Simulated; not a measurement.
# Pt2Cu2Li2O8, PBE: a self-consistent calculation at fixed positions

Program: an electronic-structure code (development build), plane waves with its own PAW datasets. The cell is a known structure type with other elements put in, at an estimated volume. It was generated, and needn't be a real material.

## Input

Lengths are in Å, energies in eV and positions fractional. Keys for the starting density, mixing and convergence are left out.

```yaml
crystal:
  lattice:
    - [0.0, 5.85334915, 0.0]
    - [5.69416996, 0.0, 0.0]
    - [2.84708498, 2.92667458, -4.40764183]
  atoms:
    - { symbol: Pt, position: [0.637, 0.387, 0.226] }
    - { symbol: Pt, position: [0.363, 0.613, 0.774] }
    - { symbol: Cu, position: [0.0, 0.0, 0.0] }
    - { symbol: Cu, position: [0.5, 0.0, 0.0] }
    - { symbol: Li, position: [0.0, 0.0, 0.5] }
    - { symbol: Li, position: [0.0, 0.5, 0.5] }
    - { symbol: O, position: [0.285, 0.275, 0.45] }
    - { symbol: O, position: [0.765, 0.275, 0.45] }
    - { symbol: O, position: [0.715, 0.725, 0.55] }
    - { symbol: O, position: [0.235, 0.725, 0.55] }
    - { symbol: O, position: [0.25, 0.23, 0.0] }
    - { symbol: O, position: [0.25, 0.77, 0.0] }
    - { symbol: O, position: [0.75, 0.23, 0.0] }
    - { symbol: O, position: [0.75, 0.77, 0.0] }
kpoints:
  mp_grid: { grid: [4, 4, 4], shift: [0.0, 0.0, 0.5] }
magnetization:
  spin_polarized: false
scf:
  occupations: { method: fermi_dirac }
hamiltonian:
  pseudopotentials: { kind: paw }
  xc: pbe
basis:
  ecutwfc: 420
```

## Result

- Free energy: -43229.5146 eV per cell, -3087.8225 eV per atom (its zero depends on the PAW datasets)
- Energy extrapolated to zero smearing: -43229.4130 eV per cell
- Valence electrons: 128
- k-points at the start of the run: 17
- Spin: not polarised

Electrons near each atom are the smooth valence density's integral over a sphere (radii in Å: Pt 1.40, Cu 1.40, Li 1.40, O 0.95). The spheres may overlap, only waves up to 11 Å⁻¹ are summed, and the values aren't ionic charges.

| Atom | Electrons |
|---|---|
| Pt 1 | 18.60 |
| Pt 2 | 18.60 |
| Cu 3 | 19.01 |
| Cu 4 | 19.01 |
| Li 5 | 3.20 |
| Li 6 | 3.20 |
| O 7 | 5.79 |
| O 8 | 5.79 |
| O 9 | 5.79 |
| O 10 | 5.79 |
| O 11 | 5.76 |
| O 12 | 5.76 |
| O 13 | 5.76 |
| O 14 | 5.76 |

Long-wave Fourier components of the smooth valence density, as its integral over the cell times exp(-iG·r), in electrons:

| h k l | d, Å | Re | Im |
|---|---|---|---|
| 1 0 1 | 4.876 | 15.3 | 0.00 |
| 1 0 0 | 4.876 | -15.3 | 0.00 |
| 0 1 0 | 4.783 | 11.4 | 0.00 |
| 0 1 1 | 4.783 | 11.4 | 0.00 |
| 0 0 1 | 4.408 | 33.4 | 0.00 |
| 1 1 2 | 2.995 | -21.0 | 0.00 |
| 1 -1 1 | 2.995 | -21.0 | 0.00 |
| 1 1 0 | 2.995 | 21.0 | 0.00 |
| 1 -1 -1 | 2.995 | 21.0 | 0.00 |
| 2 0 1 | 2.927 | 4.26 | 0.00 |
| 0 2 1 | 2.847 | 45.1 | 0.00 |
| 1 0 2 | 2.626 | 18.3 | 0.00 |
| 1 0 -1 | 2.626 | -18.3 | 0.00 |
| 0 1 2 | 2.611 | 46.3 | 0.00 |

This state isn't known to be the ground state.
